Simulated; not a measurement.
# Au2, PBE: a self-consistent calculation at fixed positions

Program: an electronic-structure code (development build), plane waves with its own PAW datasets. The cell is a known structure type with other elements put in, at an estimated volume. It was generated, and needn't be a real material.

## Input

Lengths are in Å, energies in eV and positions fractional. Keys for the starting density, mixing and convergence are left out.

```yaml
crystal:
  lattice:
    - [1.51276, 2.620174, 0.0]
    - [-1.51276, 2.620174, 0.0]
    - [0.0, 0.0, 4.885675]
  atoms:
    - { symbol: Au, position: [0.33333, 0.33334, 0.25] }
    - { symbol: Au, position: [0.66666, 0.66667, 0.75] }
kpoints:
  mp_grid: { grid: [7, 7, 4], shift: [0.0, 0.0, 0.0] }
magnetization:
  spin_polarized: false
scf:
  occupations: { method: cold, width: 0.09 }
  lower_state_search: "off"
hamiltonian:
  pseudopotentials: { kind: paw }
  xc: pbe
basis:
  ecutwfc: 420
```

## Result

- Free energy: -26298.5981 eV per cell, -13149.2991 eV per atom (its zero depends on the PAW datasets)
- Energy extrapolated to zero smearing: -26298.5977 eV per cell
- Valence electrons: 38
- k-points at the start of the run: 24
- Spin: not polarised

Electrons near each atom are the smooth valence density's integral over a sphere (radii in Å: Au 1.40). The spheres may overlap, only waves up to 11 Å⁻¹ are summed, and the values aren't ionic charges.

| Atom | Electrons |
|---|---|
| Au 1 | 17.69 |
| Au 2 | 17.69 |

Long-wave Fourier components of the smooth valence density, as its integral over the cell times exp(-iG·r), in electrons:

| h k l | d, Å | Re | Im |
|---|---|---|---|
| 1 0 0 | 2.620 | -10.2 | 0.00 |
| 0 1 0 | 2.620 | -10.2 | 0.00 |
| 1 1 0 | 2.620 | -10.2 | 0.00 |
| 0 0 2 | 2.443 | -18.9 | 0.00 |
| 1 0 1 | 2.309 | -15.2 | 0.00 |
| 1 0 -1 | 2.309 | 15.2 | 0.00 |
| 0 1 1 | 2.309 | -15.2 | 0.00 |
| 0 1 -1 | 2.309 | 15.2 | 0.00 |
| 1 1 1 | 2.309 | 15.2 | 0.00 |
| 1 1 -1 | 2.309 | -15.2 | 0.00 |
| 0 1 2 | 1.787 | 5.76 | 0.00 |
| 0 1 -2 | 1.787 | 5.76 | 0.00 |
| 1 0 2 | 1.787 | 5.76 | 0.00 |
| 1 0 -2 | 1.787 | 5.76 | 0.00 |

This state isn't known to be the ground state.
